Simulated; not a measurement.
# Sb2Na2Ti2O, PBE +U: a self-consistent calculation at fixed positions

Program: an electronic-structure code (development build), plane waves with its own PAW datasets. The cell is strained, with displaced atoms. It was generated, and needn't be a real material.

## Input

Lengths are in Å, energies in eV and positions fractional. Keys for the starting density, mixing and convergence are left out.

```yaml
crystal:
  lattice:
    - [0.023088, 4.270694, -0.013074]
    - [4.189312, 0.023088, 0.025556]
    - [2.05525, 2.172956, -8.668868]
  atoms:
    - { symbol: Sb, position: [0.123534, 0.104981, 0.752493], spin: 0.0 }
    - { symbol: Sb, position: [0.879204, 0.898657, 0.244902], spin: 0.0 }
    - { symbol: Na, position: [0.314185, 0.315209, 0.367619], spin: 0.0 }
    - { symbol: Na, position: [0.696683, 0.686661, 0.631106], spin: 0.0 }
    - { symbol: Ti, position: [0.514324, 0.016361, 0.990288], spin: 1.0 }
    - { symbol: Ti, position: [0.029884, 0.491812, 0.997376], spin: 1.0 }
    - { symbol: O, position: [0.499674, 0.494215, 0.99773], spin: 0.0 }
kpoints:
  mp_grid: { grid: [4, 5, 2], shift: [0.5, 0.5, 0.5] }
magnetization:
  spin_polarized: true
scf:
  occupations: { method: fermi_dirac }
hamiltonian:
  pseudopotentials: { kind: paw }
  xc: pbe
  hubbard:
    projectors: all-electron-ortho-atomic
    sites: [{ species: Ti, l: d, u: 6.8, j: 0.51 }]
basis:
  ecutwfc: 420
```

## Result

- Free energy: -21504.8557 eV per cell, -3072.1222 eV per atom (its zero depends on the PAW datasets)
- Energy extrapolated to zero smearing: -21504.8123 eV per cell
- Valence electrons: 78
- k-points at the start of the run: 20
- Spin: collinear
- Total spin moment of the cell: about 2.4 μB

Electrons near each atom are the smooth valence density's integral over a sphere (radii in Å: Sb 1.40, Na 1.40, Ti 1.40, O 0.95). The spheres may overlap, only waves up to 11 Å⁻¹ are summed, and the values aren't ionic charges. The spin moments are the program's own, from other spheres that don't overlap.

| Atom | Electrons | Spin moment, μB |
|---|---|---|
| Sb 1 | 13.24 | -0.26 |
| Sb 2 | 13.20 | -0.27 |
| Na 3 | 8.26 | -0.02 |
| Na 4 | 8.26 | -0.02 |
| Ti 5 | 10.89 | 1.13 |
| Ti 6 | 10.88 | 1.13 |
| O 7 | 5.77 | -0.04 |

Long-wave Fourier components of the smooth valence density, as its integral over the cell times exp(-iG·r), in electrons:

| h k l | d, Å | Re | Im |
|---|---|---|---|
| 0 0 1 | 8.675 | 17.2 | 0.91 |
| 0 0 2 | 4.337 | -0.76 | 1.17 |
| 1 0 1 | 4.153 | 3.98 | -1.15 |
| 1 0 0 | 4.141 | 5.36 | -0.85 |
| 0 1 0 | 4.083 | 6.64 | -1.74 |
| 0 1 1 | 4.061 | 2.51 | -1.26 |
| 1 0 2 | 3.446 | -5.16 | -2.10 |
| 1 0 -1 | 3.425 | -5.26 | -0.65 |
| 0 1 -1 | 3.412 | -3.28 | -1.61 |
| 0 1 2 | 3.373 | -6.61 | -0.87 |
| 1 1 1 | 3.007 | 21.0 | 1.40 |
| 1 -1 0 | 2.974 | 21.1 | 1.15 |
| 0 0 3 | 2.892 | 27.6 | 1.92 |
| 1 1 0 | 2.845 | -16.1 | 2.80 |

This state isn't known to be the ground state.
